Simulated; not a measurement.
# In6Yb2, PBE: a self-consistent calculation at fixed positions

Program: an electronic-structure code (development build), plane waves with its own PAW datasets. The cell matches entry 1537967 of the Crystallography Open Database, at 1.026 times its volume per atom.

## Input

Lengths are in Å, energies in eV and positions fractional. Keys for the starting density, mixing and convergence are left out.

```yaml
crystal:
  lattice:
    - [4.65039118, 0.0, 0.0]
    - [0.0, 4.65039118, 0.0]
    - [0.0, 0.0, 9.30078237]
  atoms:
    - { symbol: In, position: [0.0, 0.5, 0.25] }
    - { symbol: In, position: [0.0, 0.5, 0.75] }
    - { symbol: In, position: [0.5, 0.0, 0.25] }
    - { symbol: In, position: [0.5, 0.0, 0.75] }
    - { symbol: In, position: [0.5, 0.5, 0.0] }
    - { symbol: In, position: [0.5, 0.5, 0.5] }
    - { symbol: Yb, position: [0.0, 0.0, 0.0], spin: 1.0 }
    - { symbol: Yb, position: [0.0, 0.0, 0.5], spin: 1.0 }
kpoints:
  mp_grid: { grid: [4, 4, 2], shift: [0.5, 0.5, 0.5] }
magnetization:
  spin_polarized: true
scf:
  occupations: { method: fermi_dirac }
  lower_state_search: "off"
hamiltonian:
  pseudopotentials: { kind: paw }
  xc: pbe
basis:
  ecutwfc: 420
```

## Result

- Free energy: -61179.9590 eV per cell, -7647.4949 eV per atom (its zero depends on the PAW datasets)
- Energy extrapolated to zero smearing: -61179.8357 eV per cell
- Valence electrons: 126
- k-points at the start of the run: 3
- Spin: collinear, with every site's spin moment under 0.01 μB

Electrons near each atom are the smooth valence density's integral over a sphere (radii in Å: In 1.40, Yb 1.40). The spheres may overlap, only waves up to 11 Å⁻¹ are summed, and the values aren't ionic charges.

| Atom | Electrons |
|---|---|
| In 1 | 11.44 |
| In 2 | 11.44 |
| In 3 | 11.44 |
| In 4 | 11.44 |
| In 5 | 11.44 |
| In 6 | 11.44 |
| Yb 7 | 22.06 |
| Yb 8 | 22.06 |

Long-wave Fourier components of the smooth valence density, as its integral over the cell times exp(-iG·r), in electrons:

| h k l | d, Å | Re | Im |
|---|---|---|---|
| 0 0 2 | 4.650 | 19.9 | 0.00 |
| 0 1 0 | 4.650 | 19.9 | 0.00 |
| 1 0 0 | 4.650 | 19.9 | 0.00 |
| 0 1 2 | 3.288 | 18.1 | 0.00 |
| 0 1 -2 | 3.288 | 18.1 | 0.00 |
| 1 0 2 | 3.288 | 18.1 | 0.00 |
| 1 0 -2 | 3.288 | 18.1 | 0.00 |
| 1 1 0 | 3.288 | 18.1 | 0.00 |
| 1 -1 0 | 3.288 | 18.1 | 0.00 |
| 1 1 2 | 2.685 | 71.2 | 0.00 |
| 1 1 -2 | 2.685 | 71.2 | 0.00 |
| 1 -1 2 | 2.685 | 71.2 | 0.00 |
| 1 -1 -2 | 2.685 | 71.2 | 0.00 |
| 0 0 4 | 2.325 | 62.1 | 0.00 |

This state isn't known to be the ground state.
